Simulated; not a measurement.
# GaF2, LDA: a self-consistent calculation at fixed positions

Program: an electronic-structure code (development build), plane waves with its own PAW datasets. The system is an isolated atom, molecule or cluster in a periodic box.

## Input

Lengths are in Å, energies in eV and positions fractional. Keys for the starting density, mixing and convergence are left out.

```yaml
crystal:
  lattice:
    - [10.71049, 0.0, 0.0]
    - [0.0, 11.686801, 0.0]
    - [0.0, 0.0, 11.705828]
  atoms:
    - { symbol: Ga, position: [0.45680106, 0.52591157, 0.471645768] }
    - { symbol: F, position: [0.54319894, 0.581359941, 0.58204041] }
    - { symbol: F, position: [0.534061321, 0.418640059, 0.41795959] }
kpoints:
  mp_grid: { grid: [1, 1, 1], shift: [0.0, 0.0, 0.0] }
magnetization:
  spin_polarized: false
scf:
  occupations: { method: gaussian, width: 0.1445 }
  lower_state_search: "off"
hamiltonian:
  pseudopotentials: { kind: paw }
  xc: lda
basis:
  ecutwfc: 420
```

## Result

- Free energy: -5292.1588 eV per cell, -1764.0529 eV per atom (its zero depends on the PAW datasets)
- Energy extrapolated to zero smearing: -5292.1180 eV per cell
- Valence electrons: 27
- k-points at the start of the run: 1
- Spin: not polarised

Electrons near each atom are the smooth valence density's integral over a sphere (radii in Å: Ga 1.40, F 0.96). The spheres may overlap, only waves up to 11 Å⁻¹ are summed, and the values aren't ionic charges.

| Atom | Electrons |
|---|---|
| Ga 1 | 13.41 |
| F 2 | 6.69 |
| F 3 | 6.76 |

Long-wave Fourier components of the smooth valence density, as its integral over the cell times exp(-iG·r), in electrons:

| h k l | d, Å | Re | Im |
|---|---|---|---|
| 0 0 1 | 11.706 | -24.3 | -2.14 |
| 0 1 0 | 11.687 | -24.4 | 1.99 |
| 1 0 0 | 10.710 | -25.4 | 0.16 |
| 0 1 1 | 8.271 | 19.0 | 0.15 |
| 0 1 -1 | 8.271 | 25.1 | -3.97 |
| 1 0 1 | 7.902 | 22.1 | 2.24 |
| 1 0 -1 | 7.902 | 23.6 | -1.83 |
| 1 1 0 | 7.896 | 23.3 | -1.59 |
| 1 -1 0 | 7.896 | 22.6 | 2.00 |
| 1 1 1 | 6.546 | -17.4 | -1.62 |
| 1 1 -1 | 6.546 | -24.7 | 4.07 |
| 1 -1 1 | 6.546 | -22.6 | -3.31 |
| 1 -1 -1 | 6.546 | -18.2 | -1.17 |
| 0 0 2 | 5.853 | 17.4 | 3.91 |

This state isn't known to be the ground state.
